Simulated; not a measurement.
# Al2O2Cl2, PBE: a self-consistent calculation at fixed positions

Program: an electronic-structure code (development build), plane waves with its own PAW datasets. The cell is strained, with displaced atoms. It was generated, and needn't be a real material.

## Input

Lengths are in Å, energies in eV and positions fractional. Keys for the starting density, mixing and convergence are left out.

```yaml
crystal:
  lattice:
    - [3.688056, 0.024311, -0.037774]
    - [0.024244, 3.552098, 0.084425]
    - [-0.080036, 0.179373, 7.803068]
  atoms:
    - { symbol: Al, position: [0.98241, 0.450808, 0.060371] }
    - { symbol: Al, position: [0.465988, 0.038508, 0.909876] }
    - { symbol: O, position: [0.005629, 0.979748, 0.947112] }
    - { symbol: O, position: [0.447515, 0.498266, 0.068231] }
    - { symbol: Cl, position: [0.031853, 0.046339, 0.286473] }
    - { symbol: Cl, position: [0.528573, 0.483044, 0.712782] }
kpoints:
  mp_grid: { grid: [5, 5, 3], shift: [0.5, 0.5, 0.5] }
magnetization:
  spin_polarized: false
scf:
  occupations: { method: fermi_dirac }
  lower_state_search: "off"
hamiltonian:
  pseudopotentials: { kind: paw }
  xc: pbe
basis:
  ecutwfc: 420
```

## Result

- Free energy: -4375.5301 eV per cell, -729.2550 eV per atom (its zero depends on the PAW datasets)
- Energy extrapolated to zero smearing: -4375.5301 eV per cell
- Valence electrons: 32
- k-points at the start of the run: 38
- Spin: not polarised

Electrons near each atom are the smooth valence density's integral over a sphere (radii in Å: Al 1.40, O 0.95, Cl 1.28). The spheres may overlap, only waves up to 11 Å⁻¹ are summed, and the values aren't ionic charges.

| Atom | Electrons |
|---|---|
| Al 1 | 3.44 |
| Al 2 | 3.14 |
| O 3 | 5.88 |
| O 4 | 5.81 |
| Cl 5 | 6.29 |
| Cl 6 | 6.29 |

Long-wave Fourier components of the smooth valence density, as its integral over the cell times exp(-iG·r), in electrons:

| h k l | d, Å | Re | Im |
|---|---|---|---|
| 0 0 1 | 7.795 | 11.7 | -0.32 |
| 0 0 2 | 3.898 | -0.02 | -0.46 |
| 1 0 0 | 3.687 | 0.30 | -2.04 |
| 0 1 0 | 3.549 | -0.16 | -1.69 |
| 1 0 -1 | 3.361 | 2.43 | 3.15 |
| 1 0 1 | 3.306 | -1.51 | -6.37 |
| 0 1 1 | 3.289 | -0.80 | -3.02 |
| 0 1 -1 | 3.174 | 1.02 | 3.93 |
| 1 0 -2 | 2.707 | 1.21 | -8.64 |
| 0 1 2 | 2.688 | 0.39 | 9.94 |
| 1 0 2 | 2.651 | 0.31 | 6.47 |
| 0 0 3 | 2.598 | 6.78 | -0.44 |
| 1 1 0 | 2.575 | 12.8 | 0.20 |
| 0 1 -2 | 2.565 | 0.69 | -6.73 |

This state isn't known to be the ground state.
